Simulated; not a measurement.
# Li4Si2Ba2, r2SCAN: a self-consistent calculation at fixed positions

Program: an electronic-structure code (development build), plane waves with its own PAW datasets. The cell is a slab in vacuum. It was generated, and needn't be a real material.

## Input

Lengths are in Å, energies in eV and positions fractional. Keys for the starting density, mixing and convergence are left out.

```yaml
crystal:
  lattice:
    - [6.253037, 0.0, 0.0]
    - [0.052587, 4.848079, 0.0]
    - [0.0, 0.0, 17.461322]
  atoms:
    - { symbol: Li, position: [0.598233, 0.947416, 0.050836] }
    - { symbol: Li, position: [0.556935, 0.999903, 0.236227] }
    - { symbol: Li, position: [0.375486, 0.470326, 0.052515] }
    - { symbol: Li, position: [0.386793, 0.491705, 0.244812] }
    - { symbol: Si, position: [0.287743, 0.006783, 0.14098] }
    - { symbol: Si, position: [0.650006, 0.428418, 0.333516] }
    - { symbol: Ba, position: [0.102264, 0.989955, 0.345055] }
    - { symbol: Ba, position: [0.898887, 0.509022, 0.136447] }
kpoints:
  mp_grid: { grid: [3, 4, 1], shift: [0.5, 0.0, 0.0] }
magnetization:
  spin_polarized: false
scf:
  occupations: { method: gaussian, width: 0.0445 }
  lower_state_search: "off"
hamiltonian:
  pseudopotentials: { kind: paw }
  xc: r2scan
basis:
  ecutwfc: 500
```

## Result

- Free energy: -14026.1025 eV per cell, -1753.2628 eV per atom (its zero depends on the PAW datasets)
- Energy extrapolated to zero smearing: -14026.0991 eV per cell
- Valence electrons: 40
- k-points at the start of the run: 7
- Spin: not polarised

Electrons near each atom are the smooth valence density's integral over a sphere (radii in Å: Li 1.40, Si 1.40, Ba 1.40). The spheres may overlap, only waves up to 11 Å⁻¹ are summed, and the values aren't ionic charges.

| Atom | Electrons |
|---|---|
| Li 1 | 2.55 |
| Li 2 | 2.76 |
| Li 3 | 2.46 |
| Li 4 | 2.80 |
| Si 5 | 3.07 |
| Si 6 | 2.91 |
| Ba 7 | 7.29 |
| Ba 8 | 7.34 |

Long-wave Fourier components of the smooth valence density, as the integral over the cell of the density times exp(-iG·r), in electrons:

| h k l | d, Å | Re | Im |
|---|---|---|---|
| 0 0 1 | 17.461 | 7.27 | -29.3 |
| 0 0 2 | 8.731 | -8.09 | -4.89 |
| 1 0 0 | 6.253 | 0.86 | -1.48 |
| 1 0 1 | 5.887 | -3.99 | 0.15 |
| 1 0 -1 | 5.887 | -1.38 | 2.87 |
| 0 0 3 | 5.820 | 3.08 | -5.97 |
| 1 0 2 | 5.083 | 1.89 | 2.39 |
| 1 0 -2 | 5.083 | -3.02 | -0.74 |
| 0 1 0 | 4.848 | 0.10 | -0.41 |
| 0 1 1 | 4.671 | -4.80 | 0.52 |
| 0 1 -1 | 4.671 | -3.69 | 1.10 |
| 0 0 4 | 4.365 | -7.52 | -6.63 |
| 1 0 3 | 4.260 | -0.91 | -6.37 |
| 1 0 -3 | 4.260 | -1.68 | 1.49 |

This state isn't known to be the ground state.
